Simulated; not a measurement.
# Lu2Sb2Ag2, PBE: a self-consistent calculation at fixed positions

Program: an electronic-structure code (development build), plane waves with its own PAW datasets. The cell is a known structure type with other elements put in, then strained and with its atoms displaced. It was generated, and needn't be a real material.

## Input

Lengths are in Å, energies in eV and positions fractional. Keys for the starting density, mixing and convergence are left out.

```yaml
crystal:
  lattice:
    - [2.179239, 3.973396, 0.066855]
    - [-2.366456, 4.081486, 0.032934]
    - [0.056847, 0.096553, 7.951349]
  atoms:
    - { symbol: Lu, position: [0.002723, 0.992218, 0.994467] }
    - { symbol: Lu, position: [0.977596, 0.020678, 0.506551] }
    - { symbol: Sb, position: [0.34818, 0.32788, 0.29101] }
    - { symbol: Sb, position: [0.293034, 0.343621, 0.711082] }
    - { symbol: Ag, position: [0.669836, 0.678006, 0.22171] }
    - { symbol: Ag, position: [0.680729, 0.675825, 0.778311] }
kpoints:
  mp_grid: { grid: [5, 5, 3], shift: [0.5, 0.5, 0.0] }
magnetization:
  spin_polarized: false
scf:
  occupations: { method: fermi_dirac }
  lower_state_search: "off"
hamiltonian:
  pseudopotentials: { kind: paw }
  xc: pbe
basis:
  ecutwfc: 420
```

## Result

- Free energy: -57616.7926 eV per cell, -9602.7988 eV per atom (its zero depends on the PAW datasets)
- Energy extrapolated to zero smearing: -57616.7364 eV per cell
- Valence electrons: 118
- k-points at the start of the run: 38
- Spin: not polarised

Electrons near each atom are the smooth valence density's integral over a sphere (radii in Å: Lu 1.40, Sb 1.40, Ag 1.40). The spheres may overlap, only waves up to 11 Å⁻¹ are summed, and the values aren't ionic charges.

| Atom | Electrons |
|---|---|
| Lu 1 | 22.68 |
| Lu 2 | 22.80 |
| Sb 3 | 13.25 |
| Sb 4 | 13.34 |
| Ag 5 | 18.18 |
| Ag 6 | 18.27 |

Long-wave Fourier components of the smooth valence density, as its integral over the cell times exp(-iG·r), in electrons:

| h k l | d, Å | Re | Im |
|---|---|---|---|
| 0 0 1 | 7.949 | -0.49 | 1.81 |
| 0 1 0 | 4.038 | 14.8 | 6.51 |
| 1 1 0 | 4.023 | 9.43 | -5.08 |
| 0 0 2 | 3.974 | -7.60 | 0.00 |
| 1 0 0 | 3.877 | 16.3 | 9.64 |
| 1 1 1 | 3.626 | 0.56 | -9.10 |
| 0 1 -1 | 3.602 | 0.76 | 11.9 |
| 0 1 1 | 3.598 | 0.13 | 12.6 |
| 1 1 -1 | 3.554 | -1.13 | -6.56 |
| 1 0 1 | 3.520 | 0.99 | 11.2 |
| 1 0 -1 | 3.451 | -0.93 | 0.61 |
| 1 1 2 | 2.864 | 54.2 | 6.95 |
| 0 1 -2 | 2.834 | 50.2 | -8.90 |
| 0 1 2 | 2.831 | 50.5 | -8.91 |

This state isn't known to be the ground state.
